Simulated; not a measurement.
# Ca2Cu2O4, PBE: a self-consistent calculation at fixed positions

Program: an electronic-structure code (development build), plane waves with its own PAW datasets. The cell is a known structure type with other elements put in, at an estimated volume. It was generated, and needn't be a real material.

## Input

Lengths are in Å, energies in eV and positions fractional. Keys for the starting density, mixing and convergence are left out.

```yaml
crystal:
  lattice:
    - [3.91977815, 3.91977815, 0.0]
    - [0.0, 3.91977815, 3.37932124]
    - [3.91977815, 0.0, 3.37932124]
  atoms:
    - { symbol: Ca, position: [0.25, 0.25, 0.25] }
    - { symbol: Ca, position: [0.75, 0.75, 0.75] }
    - { symbol: Cu, position: [0.0, 0.0, 0.0] }
    - { symbol: Cu, position: [0.5, 0.5, 0.5] }
    - { symbol: O, position: [0.25, 0.75, 0.25] }
    - { symbol: O, position: [0.75, 0.25, 0.75] }
    - { symbol: O, position: [0.25, 0.25, 0.75] }
    - { symbol: O, position: [0.75, 0.75, 0.25] }
kpoints:
  mp_grid: { grid: [4, 4, 4], shift: [0.0, 0.0, 0.0] }
magnetization:
  spin_polarized: true
  magnetic_field: -285.26
scf:
  occupations: { method: tetrahedron }
hamiltonian:
  pseudopotentials: { kind: paw }
  xc: pbe
basis:
  ecutwfc: 420
```

## Result

- Free energy: -19157.8600 eV per cell, -2394.7325 eV per atom (its zero depends on the PAW datasets)
- Valence electrons: 82
- k-points at the start of the run: 13
- Spin: collinear
- Total spin moment of the cell: about 0.0 μB

Electrons near each atom are the smooth valence density's integral over a sphere (radii in Å: Ca 1.40, Cu 1.40, O 0.95). The spheres may overlap, only waves up to 11 Å⁻¹ are summed, and the values aren't ionic charges. The spin moments are the program's own, from other spheres that don't overlap.

| Atom | Electrons | Spin moment, μB |
|---|---|---|
| Ca 1 | 8.42 | 0.00 |
| Ca 2 | 8.42 | 0.00 |
| Cu 3 | 19.04 | -0.01 |
| Cu 4 | 19.04 | -0.01 |
| O 5 | 5.64 | 0.00 |
| O 6 | 5.64 | 0.00 |
| O 7 | 5.64 | 0.00 |
| O 8 | 5.64 | 0.00 |

Long-wave Fourier components of the smooth valence density, as its integral over the cell times exp(-iG·r), in electrons:

| h k l | d, Å | Re | Im |
|---|---|---|---|
| 1 0 1 | 3.920 | 18.2 | 0.00 |
| 1 1 0 | 3.920 | 18.2 | 0.00 |
| 0 1 1 | 3.379 | 37.4 | 0.00 |
| 0 1 -1 | 2.772 | 21.3 | 0.00 |
| 2 1 1 | 2.772 | 21.3 | 0.00 |
| 1 0 -1 | 2.559 | 36.4 | 0.00 |
| 1 1 2 | 2.559 | 36.4 | 0.00 |
| 1 2 1 | 2.559 | 36.4 | 0.00 |
| 1 -1 0 | 2.559 | 36.4 | 0.00 |
| 0 0 2 | 2.143 | 2.92 | 0.00 |
| 0 2 0 | 2.143 | 2.92 | 0.00 |
| 2 0 0 | 2.143 | 2.92 | 0.00 |
| 2 2 2 | 2.143 | 2.92 | 0.00 |
| 2 0 2 | 1.960 | 41.1 | 0.00 |

This state isn't known to be the ground state.
